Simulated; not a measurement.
# Ni2Si6Y2, PBE: a self-consistent calculation at fixed positions

Program: an electronic-structure code (development build), plane waves with its own PAW datasets. The cell is a slab in vacuum. It was generated, and needn't be a real material.

## Input

Lengths are in Å, energies in eV and positions fractional. Keys for the starting density, mixing and convergence are left out.

```yaml
crystal:
  lattice:
    - [3.944658, 0.0, 0.0]
    - [-0.084069, -3.976752, 0.0]
    - [0.0, 0.0, 26.55968452]
  atoms:
    - { symbol: Ni, position: [0.37619, 0.501406, 0.50540755] }
    - { symbol: Si, position: [0.348063, 0.009953, 0.45317466] }
    - { symbol: "Y", position: [0.828387, 0.013691, 0.55314699] }
    - { symbol: Si, position: [0.846412, 0.463617, 0.46665262] }
    - { symbol: Si, position: [0.858244, 0.469834, 0.64101051] }
    - { symbol: Ni, position: [0.341315, 0.521462, 0.32003392] }
    - { symbol: Si, position: [0.425275, 0.501675, 0.58939798] }
    - { symbol: "Y", position: [0.418379, 0.96543, 0.67996608] }
    - { symbol: Si, position: [0.346764, 0.006292, 0.37251239] }
    - { symbol: Si, position: [0.856479, 0.461698, 0.36692186] }
kpoints:
  mp_grid: { grid: [5, 5, 1], shift: [0.0, 0.5, 0.0] }
magnetization:
  spin_polarized: false
scf:
  occupations: { method: fermi_dirac, width: 0.0611 }
  lower_state_search: "off"
hamiltonian:
  pseudopotentials: { kind: paw }
  xc: pbe
efield:
  axis: 3
  dipole_correction: true
basis:
  ecutwfc: 420
```

## Result

- Free energy: -23192.6698 eV per cell, -2319.2670 eV per atom (its zero depends on the PAW datasets)
- Energy extrapolated to zero smearing: -23192.6258 eV per cell
- Valence electrons: 82
- k-points at the start of the run: 13
- Spin: not polarised

Electrons near each atom are the smooth valence density's integral over a sphere (radii in Å: Ni 1.38, Si 1.40, Y 1.40). The spheres may overlap, only waves up to 11 Å⁻¹ are summed, and the values aren't ionic charges.

| Atom | Electrons |
|---|---|
| Ni 1 | 18.23 |
| Si 2 | 3.49 |
| Y 3 | 9.01 |
| Si 4 | 3.55 |
| Si 5 | 3.54 |
| Ni 6 | 17.55 |
| Si 7 | 3.75 |
| Y 8 | 8.87 |
| Si 9 | 3.46 |
| Si 10 | 3.25 |

Long-wave Fourier components of the smooth valence density, as its integral over the cell times exp(-iG·r), in electrons:

| h k l | d, Å | Re | Im |
|---|---|---|---|
| 0 0 1 | 26.560 | -59.3 | -4.79 |
| 0 0 2 | 13.280 | 14.9 | 1.88 |
| 0 0 3 | 8.853 | 7.64 | 8.03 |
| 0 0 4 | 6.640 | 6.08 | -15.7 |
| 0 0 5 | 5.312 | -30.3 | 13.3 |
| 0 0 6 | 4.427 | 33.0 | -3.60 |
| 0 1 0 | 3.977 | -20.5 | 1.59 |
| 1 0 0 | 3.944 | -22.1 | -19.9 |
| 0 1 1 | 3.933 | 15.5 | 18.5 |
| 0 1 -1 | 3.933 | 14.5 | -18.4 |
| 1 0 1 | 3.901 | 3.48 | 14.3 |
| 1 0 -1 | 3.901 | 25.4 | 8.72 |
| 0 1 2 | 3.810 | -5.22 | -18.6 |
| 0 1 -2 | 3.810 | -4.42 | 12.9 |

This state isn't known to be the ground state.
